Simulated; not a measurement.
# Co2PrNi2, PBE: a self-consistent calculation at fixed positions

Program: an electronic-structure code (development build), plane waves with its own PAW datasets. The cell is disordered. It was generated, and needn't be a real material.

## Input

Lengths are in Å, energies in eV and positions fractional. Keys for the starting density, mixing and convergence are left out.

```yaml
crystal:
  lattice:
    - [4.591666, 0.35428, 0.065432]
    - [-0.561031, 4.11484, 0.438807]
    - [0.023168, 0.72704, 3.941716]
  atoms:
    - { symbol: Co, position: [0.386464, 0.856038, 0.49217] }
    - { symbol: Co, position: [0.074478, 0.446884, 0.771043] }
    - { symbol: Pr, position: [0.695651, 0.434175, 0.287044] }
    - { symbol: Ni, position: [0.42081, 0.092318, 0.9149] }
    - { symbol: Ni, position: [0.904468, 0.940243, 0.76666] }
kpoints:
  mp_grid: { grid: [4, 5, 5], shift: [0.5, 0.5, 0.0] }
magnetization:
  spin_polarized: false
scf:
  occupations: { method: fermi_dirac }
  lower_state_search: "off"
hamiltonian:
  pseudopotentials: { kind: paw }
  xc: pbe
basis:
  ecutwfc: 420
```

## Result

- Free energy: -28864.2407 eV per cell, -5772.8481 eV per atom (its zero depends on the PAW datasets)
- Energy extrapolated to zero smearing: -28864.0623 eV per cell
- Valence electrons: 83
- k-points at the start of the run: 50
- Spin: not polarised

Electrons near each atom are the smooth valence density's integral over a sphere (radii in Å: Co 1.39, Pr 1.40, Ni 1.38). The spheres may overlap, only waves up to 11 Å⁻¹ are summed, and the values aren't ionic charges.

| Atom | Electrons |
|---|---|
| Co 1 | 17.08 |
| Co 2 | 17.15 |
| Pr 3 | 10.83 |
| Ni 4 | 18.10 |
| Ni 5 | 17.98 |

Long-wave Fourier components of the smooth valence density, as its integral over the cell times exp(-iG·r), in electrons:

| h k l | d, Å | Re | Im |
|---|---|---|---|
| 1 0 0 | 4.592 | -1.76 | -6.66 |
| 0 1 0 | 3.998 | 15.1 | 0.60 |
| 0 0 1 | 3.841 | 0.59 | 28.5 |
| 0 1 1 | 3.272 | 4.26 | -4.47 |
| 1 -1 0 | 3.124 | -15.1 | -3.33 |
| 1 0 1 | 3.025 | 8.38 | 20.1 |
| 1 1 0 | 2.917 | -13.9 | -2.43 |
| 1 0 -1 | 2.874 | -3.35 | -16.5 |
| 1 -1 -1 | 2.681 | 16.6 | -11.5 |
| 1 1 1 | 2.650 | -29.3 | 0.73 |
| 0 1 -1 | 2.445 | 0.93 | -23.1 |
| 2 0 0 | 2.296 | 15.8 | 20.4 |
| 1 -1 1 | 2.229 | -1.96 | -6.88 |
| 1 1 -1 | 2.094 | 2.24 | 23.3 |

This state isn't known to be the ground state.
